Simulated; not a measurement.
# NaErO2, PBE with spin-orbit coupling: a self-consistent calculation at fixed positions

Program: an electronic-structure code (development build), plane waves with its own PAW datasets. The cell is strained, with displaced atoms. It was generated, and needn't be a real material.

## Input

Lengths are in Å, energies in eV and positions fractional. Keys for the starting density, mixing and convergence are left out.

```yaml
crystal:
  lattice:
    - [1.74889, 3.01208, -0.00488]
    - [-1.740947, 3.007494, -0.000557]
    - [-1.75066, 0.995836, 5.715397]
  atoms:
    - { symbol: Na, position: [0.532151, 0.010056, 0.493717] }
    - { symbol: Er, position: [0.036265, 0.948733, 0.999729], spin: 3, spin_axis: [-0.28889, 0.16433, 0.94315] }
    - { symbol: O, position: [0.255862, 0.490606, 0.78132] }
    - { symbol: O, position: [0.772774, 0.48369, 0.221822] }
kpoints:
  mp_grid: { grid: [6, 6, 3], shift: [0.0, 0.0, 0.5] }
magnetization:
  noncollinear: true
  spin_orbit: true
scf:
  occupations: { method: cold, width: 0.0859 }
hamiltonian:
  pseudopotentials: { kind: paw_fr }
  xc: pbe
basis:
  ecutwfc: 420
```

## Result

- Free energy: -14728.0952 eV per cell, -3682.0238 eV per atom (its zero depends on the PAW datasets)
- Energy extrapolated to zero smearing: -14728.0952 eV per cell
- Valence electrons: 43
- k-points at the start of the run: 108
- Spin: spinor wavefunctions
- Total spin moment of the cell: about (-0.8, -0.1, 2.5) μB

Electrons near each atom are the smooth valence density's integral over a sphere (radii in Å: Na 1.40, Er 1.40, O 0.95). The spheres may overlap, only waves up to 11 Å⁻¹ are summed, and the values aren't ionic charges. The spin moments are the program's own, under a smooth weight round each atom that overlaps its neighbours', so an atom can show some of a neighbour's spin and they needn't add up to the total.

| Atom | Electrons | Spin moment (x, y, z), μB |
|---|---|---|
| Na 1 | 8.30 | 0.00, 0.00, 0.00 |
| Er 2 | 19.92 | -0.78, -0.07, 2.37 |
| O 3 | 5.63 | -0.03, 0.00, 0.08 |
| O 4 | 5.62 | -0.02, 0.00, 0.07 |

Long-wave Fourier components of the smooth valence density, as its integral over the cell times exp(-iG·r), in electrons:

| h k l | d, Å | Re | Im |
|---|---|---|---|
| 0 0 1 | 5.714 | 13.1 | -0.31 |
| 1 0 0 | 2.975 | 7.93 | -1.94 |
| 0 1 1 | 2.971 | 5.02 | 4.57 |
| 1 1 0 | 2.965 | 7.54 | 3.09 |
| 0 0 2 | 2.857 | 12.3 | 0.72 |
| 1 0 -1 | 2.853 | 11.4 | -4.06 |
| 0 1 0 | 2.844 | 10.9 | 3.28 |
| 1 1 1 | 2.838 | 11.5 | 0.04 |
| 0 1 2 | 2.468 | 25.1 | 4.51 |
| 1 0 1 | 2.466 | 25.9 | -4.55 |
| 1 1 -1 | 2.465 | 25.9 | -0.67 |
| 1 0 -2 | 2.271 | 2.78 | -0.84 |
| 0 1 -1 | 2.263 | 4.04 | 4.14 |
| 1 1 2 | 2.260 | 3.43 | 2.27 |

This state isn't known to be the ground state. An open f shell has many self-consistent states, and a run often ends in a higher one.
